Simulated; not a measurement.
# Er2Rh2, PBE: a self-consistent calculation at fixed positions

Program: an electronic-structure code (development build), plane waves with its own PAW datasets. The cell matches entry 1524190 of the Crystallography Open Database, at 1.032 times its volume per atom.

## Input

Lengths are in Å, energies in eV and positions fractional. Keys for the starting density, mixing and convergence are left out.

```yaml
crystal:
  lattice:
    - [3.39637365, 0.0, 3.39637365]
    - [0.0, 3.39637365, 0.0]
    - [3.39637365, 0.0, -3.39637365]
  atoms:
    - { symbol: Er, position: [0.0, 0.0, 0.0] }
    - { symbol: Er, position: [0.5, 0.0, 0.5] }
    - { symbol: Rh, position: [0.0, 0.5, 0.5] }
    - { symbol: Rh, position: [0.5, 0.5, 0.0] }
kpoints:
  mp_grid: { grid: [4, 5, 4], shift: [0.5, 0.5, 0.5] }
magnetization:
  spin_polarized: true
scf:
  occupations: { method: fermi_dirac }
hamiltonian:
  pseudopotentials: { kind: paw }
  xc: pbe
basis:
  ecutwfc: 420
```

## Result

- Free energy: -36983.1509 eV per cell, -9245.7877 eV per atom (its zero depends on the PAW datasets)
- Energy extrapolated to zero smearing: -36983.0257 eV per cell
- Valence electrons: 78
- k-points at the start of the run: 40 (the crystal's symmetry wasn't imposed)
- Spin: collinear
- Total spin moment of the cell: about 5.3 μB

Electrons near each atom are the smooth valence density's integral over a sphere (radii in Å: Er 1.40, Rh 1.40). The spheres may overlap, only waves up to 11 Å⁻¹ are summed, and the values aren't ionic charges. The spin moments are the program's own, from other spheres that don't overlap.

| Atom | Electrons | Spin moment, μB |
|---|---|---|
| Er 1 | 20.07 | 2.65 |
| Er 2 | 20.07 | 2.65 |
| Rh 3 | 16.22 | 0.02 |
| Rh 4 | 16.22 | 0.02 |

Long-wave Fourier components of the smooth valence density, as its integral over the cell times exp(-iG·r), in electrons:

| h k l | d, Å | Re | Im |
|---|---|---|---|
| 0 1 0 | 3.396 | 7.56 | 0.00 |
| 1 0 1 | 3.396 | 7.55 | 0.00 |
| 1 0 -1 | 3.396 | 7.55 | 0.00 |
| 0 0 2 | 2.402 | 41.5 | 0.00 |
| 1 1 1 | 2.402 | 41.5 | 0.00 |
| 1 1 -1 | 2.402 | 41.5 | 0.00 |
| 1 -1 1 | 2.402 | 41.5 | 0.00 |
| 1 -1 -1 | 2.402 | 41.5 | 0.00 |
| 2 0 0 | 2.402 | 41.5 | 0.00 |
| 0 1 2 | 1.961 | 7.08 | 0.00 |
| 0 1 -2 | 1.961 | 7.08 | 0.00 |
| 2 1 0 | 1.961 | 7.08 | 0.00 |
| 2 -1 0 | 1.961 | 7.08 | 0.00 |
| 0 2 0 | 1.698 | 26.3 | 0.00 |

This state isn't known to be the ground state. An open f shell has many self-consistent states, and a run often ends in a higher one.
